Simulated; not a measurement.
# As2S7MnCs, LDA: a self-consistent calculation at fixed positions

Program: an electronic-structure code (development build), plane waves with its own PAW datasets. The cell is a known structure type with other elements put in, at an estimated volume. It was generated, and needn't be a real material.

## Input

Lengths are in Å, energies in eV and positions fractional. Keys for the starting density, mixing and convergence are left out.

```yaml
crystal:
  lattice:
    - [4.30988261, 4.76918221, 0.0]
    - [4.30988261, -4.76918221, 0.0]
    - [0.95830601, 0.0, -6.67494092]
  atoms:
    - { symbol: As, position: [0.9455, 0.6605, 0.5806] }
    - { symbol: As, position: [0.3395, 0.0545, 0.4194] }
    - { symbol: S, position: [0.6826, 0.6338, 0.7743] }
    - { symbol: S, position: [0.3662, 0.3174, 0.2257] }
    - { symbol: S, position: [0.8561, 0.5295, 0.3352] }
    - { symbol: S, position: [0.4705, 0.1439, 0.6648] }
    - { symbol: S, position: [0.1842, 0.5564, 0.7199] }
    - { symbol: S, position: [0.4436, 0.8158, 0.2801] }
    - { symbol: S, position: [0.0068, 0.9932, 0.5] }
    - { symbol: Mn, position: [0.4975, 0.5025, 0.5] }
    - { symbol: Cs, position: [0.89532, 0.10468, 0.0] }
kpoints:
  mp_grid: { grid: [3, 3, 3], shift: [0.0, 0.0, 0.5] }
magnetization:
  spin_polarized: false
scf:
  occupations: { method: fermi_dirac }
  lower_state_search: "off"
hamiltonian:
  pseudopotentials: { kind: paw }
  xc: lda
basis:
  ecutwfc: 420
```

## Result

- Free energy: -24981.2431 eV per cell, -2271.0221 eV per atom (its zero depends on the PAW datasets)
- Energy extrapolated to zero smearing: -24981.0921 eV per cell
- Valence electrons: 96
- k-points at the start of the run: 10
- Spin: not polarised

Electrons near each atom are the smooth valence density's integral over a sphere (radii in Å: As 1.40, S 1.32, Mn 1.40, Cs 1.40). The spheres may overlap, only waves up to 11 Å⁻¹ are summed, and the values aren't ionic charges.

| Atom | Electrons |
|---|---|
| As 1 | 15.33 |
| As 2 | 15.33 |
| S 3 | 5.48 |
| S 4 | 5.48 |
| S 5 | 5.46 |
| S 6 | 5.46 |
| S 7 | 5.50 |
| S 8 | 5.50 |
| S 9 | 5.56 |
| Mn 10 | 14.48 |
| Cs 11 | 6.67 |

Long-wave Fourier components of the smooth valence density, as its integral over the cell times exp(-iG·r), in electrons:

| h k l | d, Å | Re | Im |
|---|---|---|---|
| 0 0 1 | 6.675 | -41.0 | 0.00 |
| 0 1 0 | 6.359 | -7.69 | 5.57 |
| 1 0 0 | 6.359 | -7.69 | -5.57 |
| 0 1 1 | 4.869 | 0.83 | -18.9 |
| 1 0 1 | 4.869 | 0.83 | 18.9 |
| 1 -1 0 | 4.769 | 11.1 | -22.7 |
| 0 1 -1 | 4.378 | 16.5 | 0.75 |
| 1 0 -1 | 4.378 | 16.5 | -0.75 |
| 1 1 0 | 4.266 | -7.30 | 0.00 |
| 1 -1 1 | 3.881 | -6.25 | 25.7 |
| 1 -1 -1 | 3.881 | -6.25 | 25.7 |
| 1 1 1 | 3.852 | -4.28 | 0.00 |
| 1 1 -1 | 3.383 | 16.5 | 0.00 |
| 0 0 2 | 3.337 | 14.3 | 0.00 |

This state isn't known to be the ground state.
